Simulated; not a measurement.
# Ag2Br2As3Bi3, a composed functional: a self-consistent calculation at fixed positions

Program: an electronic-structure code (development build), plane waves with its own PAW datasets. The cell is a stack of two films. It was generated, and needn't be a real material.

## Input

Lengths are in Å, energies in eV and positions fractional. Keys for the starting density, mixing and convergence are left out.

```yaml
crystal:
  lattice:
    - [4.291241, -0.09593, -0.014747]
    - [-2.062543, -3.556862, 0.089817]
    - [-0.063698, -0.411198, 18.018848]
  atoms:
    - { symbol: Ag, position: [0.150126, 0.865748, 0.042919] }
    - { symbol: Ag, position: [0.758737, 0.135702, 0.226713] }
    - { symbol: Br, position: [0.433233, 0.475218, 0.138967] }
    - { symbol: Br, position: [0.14332, 0.816341, 0.304324] }
    - { symbol: As, position: [0.34423, 0.545112, 0.516343] }
    - { symbol: As, position: [0.961134, 0.804025, 0.720643] }
    - { symbol: As, position: [0.678825, 0.184841, 0.927257] }
    - { symbol: Bi, position: [0.027986, 0.88964, 0.413813] }
    - { symbol: Bi, position: [0.652213, 0.15545, 0.610682] }
    - { symbol: Bi, position: [0.309411, 0.518697, 0.829483] }
kpoints:
  mp_grid: { grid: [5, 5, 1], shift: [0.0, 0.0, 0.5] }
magnetization:
  spin_polarized: false
scf:
  occupations: { method: fermi_dirac }
  lower_state_search: "off"
hamiltonian:
  pseudopotentials: { kind: paw }
  xc: { exchange: { b88: 0.21, slater: 0.79 }, correlation: pbe }
basis:
  ecutwfc: 420
```

## Result

- Free energy: -70798.8644 eV per cell, -7079.8864 eV per atom (its zero depends on the PAW datasets)
- Energy extrapolated to zero smearing: -70798.7953 eV per cell
- Valence electrons: 142
- k-points at the start of the run: 13
- Spin: not polarised

Electrons near each atom are the smooth valence density's integral over a sphere (radii in Å: Ag 1.40, Br 1.40, As 1.40, Bi 1.40). The spheres may overlap, only waves up to 11 Å⁻¹ are summed, and the values aren't ionic charges.

| Atom | Electrons |
|---|---|
| Ag 1 | 17.78 |
| Ag 2 | 17.90 |
| Br 3 | 5.97 |
| Br 4 | 6.58 |
| As 5 | 13.85 |
| As 6 | 13.73 |
| As 7 | 13.70 |
| Bi 8 | 13.17 |
| Bi 9 | 12.69 |
| Bi 10 | 12.66 |

Long-wave Fourier components of the smooth valence density, as its integral over the cell times exp(-iG·r), in electrons:

| h k l | d, Å | Re | Im |
|---|---|---|---|
| 0 0 1 | 18.004 | 1.96 | 2.16 |
| 0 0 2 | 9.002 | 3.09 | -3.34 |
| 0 0 3 | 6.001 | -4.30 | 6.41 |
| 0 0 4 | 4.501 | 13.5 | 2.63 |
| 1 0 0 | 3.760 | 8.27 | -1.16 |
| 1 0 1 | 3.693 | 2.29 | -5.89 |
| 1 0 -1 | 3.668 | -3.21 | 5.98 |
| 1 -1 0 | 3.612 | -13.8 | -3.62 |
| 0 0 5 | 3.601 | 4.58 | -14.2 |
| 0 1 0 | 3.599 | 17.1 | 5.42 |
| 1 -1 -1 | 3.562 | -13.4 | -13.0 |
| 0 1 1 | 3.561 | 2.89 | -19.8 |
| 1 -1 1 | 3.521 | -12.1 | -4.69 |
| 0 1 -1 | 3.499 | 11.1 | 8.38 |

This state isn't known to be the ground state.
